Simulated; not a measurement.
# Ba4O4Ag2, a composed functional: a self-consistent calculation at fixed positions

Program: an electronic-structure code (development build), plane waves with its own PAW datasets. The cell is a known structure type with other elements put in, at an estimated volume. It was generated, and needn't be a real material.

## Input

Lengths are in Å, energies in eV and positions fractional. Keys for the starting density, mixing and convergence are left out.

```yaml
crystal:
  lattice:
    - [0.0, 0.0, 6.248961]
    - [6.313751, -3.208664, 3.12448]
    - [6.313751, 3.208664, -3.12448]
  atoms:
    - { symbol: Ba, position: [0.29327, 0.07086, 0.6574] }
    - { symbol: Ba, position: [0.70673, 0.92914, 0.3426] }
    - { symbol: Ba, position: [0.20673, 0.6574, 0.07086] }
    - { symbol: Ba, position: [0.79327, 0.3426, 0.92914] }
    - { symbol: O, position: [0.28871, 0.82502, 0.40244] }
    - { symbol: O, position: [0.71129, 0.17498, 0.59756] }
    - { symbol: O, position: [0.21129, 0.40244, 0.82502] }
    - { symbol: O, position: [0.78871, 0.59756, 0.17498] }
    - { symbol: Ag, position: [0.25, 0.5, 0.5] }
    - { symbol: Ag, position: [0.75, 0.5, 0.5] }
kpoints:
  mp_grid: { grid: [2, 2, 2], shift: [0, 0, 0] }
magnetization:
  spin_polarized: false
scf:
  occupations: { method: fermi_dirac }
hamiltonian:
  pseudopotentials: { kind: paw }
  xc:
    exchange: pbe
    correlation: pbe
    exx: { coeff: 0.347, omega: 0.193 }
basis:
  ecutwfc: 420
```

## Result

The hybrid ran on the mesh above. Its free energy and density were then corrected to a 4×3×3 mesh, by adding the change that a PBE run showed between the two meshes.

- Free energy: -41282.8424 eV per cell, -4128.2842 eV per atom (its zero depends on the PAW datasets)
- Valence electrons: 102
- k-points at the start of the run: 5
- Spin: not polarised

Electrons near each atom are the smooth valence density's integral over a sphere (radii in Å: Ba 1.40, O 0.95, Ag 1.40). The spheres may overlap, only waves up to 11 Å⁻¹ are summed, and the values aren't ionic charges.

| Atom | Electrons |
|---|---|
| Ba 1 | 7.33 |
| Ba 2 | 7.33 |
| Ba 3 | 7.33 |
| Ba 4 | 7.33 |
| O 5 | 5.48 |
| O 6 | 5.48 |
| O 7 | 5.48 |
| O 8 | 5.48 |
| Ag 9 | 18.09 |
| Ag 10 | 18.09 |

Long-wave Fourier components of the smooth valence density, as its integral over the cell times exp(-iG·r), in electrons:

| h k l | d, Å | Re | Im |
|---|---|---|---|
| 0 1 1 | 6.314 | 33.6 | 0.00 |
| 0 0 1 | 5.721 | -33.0 | 0.00 |
| 0 1 0 | 5.721 | -33.0 | 0.00 |
| 1 0 -2 | 3.652 | -2.14 | 0.00 |
| 1 1 1 | 3.652 | -2.14 | 0.00 |
| 1 2 0 | 3.652 | 2.14 | 0.00 |
| 1 -1 -1 | 3.652 | 2.14 | 0.00 |
| 0 1 2 | 3.520 | -29.5 | 0.00 |
| 0 2 1 | 3.520 | -29.5 | 0.00 |
| 0 1 -1 | 3.209 | -3.70 | 0.00 |
| 0 2 2 | 3.157 | -6.49 | 0.00 |
| 2 1 -1 | 3.124 | 7.54 | 0.00 |
| 0 0 2 | 2.861 | 23.7 | 0.00 |
| 0 2 0 | 2.861 | 23.7 | 0.00 |

This state isn't known to be the ground state.
